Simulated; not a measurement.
# PdZn6K2, PBE with spin-orbit coupling: a self-consistent calculation at fixed positions

Program: an electronic-structure code (development build), plane waves with its own PAW datasets. The cell is a known structure type with other elements put in, at an estimated volume. It was generated, and needn't be a real material.

## Input

Lengths are in Å, energies in eV and positions fractional. Keys for the starting density, mixing and convergence are left out.

```yaml
crystal:
  lattice:
    - [0.0, 4.451834, 4.451834]
    - [4.451834, 0.0, 4.451834]
    - [4.451834, 4.451834, 0.0]
  atoms:
    - { symbol: Pd, position: [0.0, 0.0, 0.0] }
    - { symbol: Zn, position: [0.761, 0.239, 0.239] }
    - { symbol: Zn, position: [0.239, 0.761, 0.239] }
    - { symbol: Zn, position: [0.239, 0.761, 0.761] }
    - { symbol: Zn, position: [0.761, 0.239, 0.761] }
    - { symbol: Zn, position: [0.239, 0.239, 0.761] }
    - { symbol: Zn, position: [0.761, 0.761, 0.239] }
    - { symbol: K, position: [0.25, 0.25, 0.25] }
    - { symbol: K, position: [0.75, 0.75, 0.75] }
kpoints:
  mp_grid: { grid: [4, 4, 4], shift: [0.0, 0.0, 0.0] }
magnetization:
  noncollinear: true
  spin_orbit: true
scf:
  occupations: { method: gaussian, width: 0.0151 }
hamiltonian:
  pseudopotentials: { kind: paw_fr }
  xc: pbe
basis:
  ecutwfc: 420
```

## Result

- Free energy: -29959.0185 eV per cell, -3328.7798 eV per atom (its zero depends on the PAW datasets)
- Energy extrapolated to zero smearing: -29959.0182 eV per cell
- Valence electrons: 108
- k-points at the start of the run: 8
- Spin: spinor wavefunctions, with every site's spin moment under 0.01 μB

Electrons near each atom are the smooth valence density's integral over a sphere (radii in Å: Pd 1.40, Zn 1.40, K 1.40). The spheres may overlap, only waves up to 11 Å⁻¹ are summed, and the values aren't ionic charges.

| Atom | Electrons |
|---|---|
| Pd 1 | 18.68 |
| Zn 2 | 11.51 |
| Zn 3 | 11.51 |
| Zn 4 | 11.51 |
| Zn 5 | 11.51 |
| Zn 6 | 11.51 |
| Zn 7 | 11.51 |
| K 8 | 8.10 |
| K 9 | 8.10 |

Long-wave Fourier components of the smooth valence density, as its integral over the cell times exp(-iG·r), in electrons:

| h k l | d, Å | Re | Im |
|---|---|---|---|
| 0 0 1 | 5.141 | 19.7 | 0.00 |
| 0 1 0 | 5.141 | 19.7 | 0.00 |
| 1 0 0 | 5.141 | 19.7 | 0.00 |
| 1 1 1 | 5.141 | 19.7 | 0.00 |
| 0 1 1 | 4.452 | 21.7 | 0.00 |
| 1 0 1 | 4.452 | 21.7 | 0.00 |
| 1 1 0 | 4.452 | 21.7 | 0.00 |
| 0 1 -1 | 3.148 | 5.73 | 0.00 |
| 1 0 -1 | 3.148 | 5.73 | 0.00 |
| 1 1 2 | 3.148 | 5.73 | 0.00 |
| 1 2 1 | 3.148 | 5.73 | 0.00 |
| 1 -1 0 | 3.148 | 5.73 | 0.00 |
| 2 1 1 | 3.148 | 5.73 | 0.00 |
| 0 1 2 | 2.685 | 9.41 | 0.00 |

This state isn't known to be the ground state.
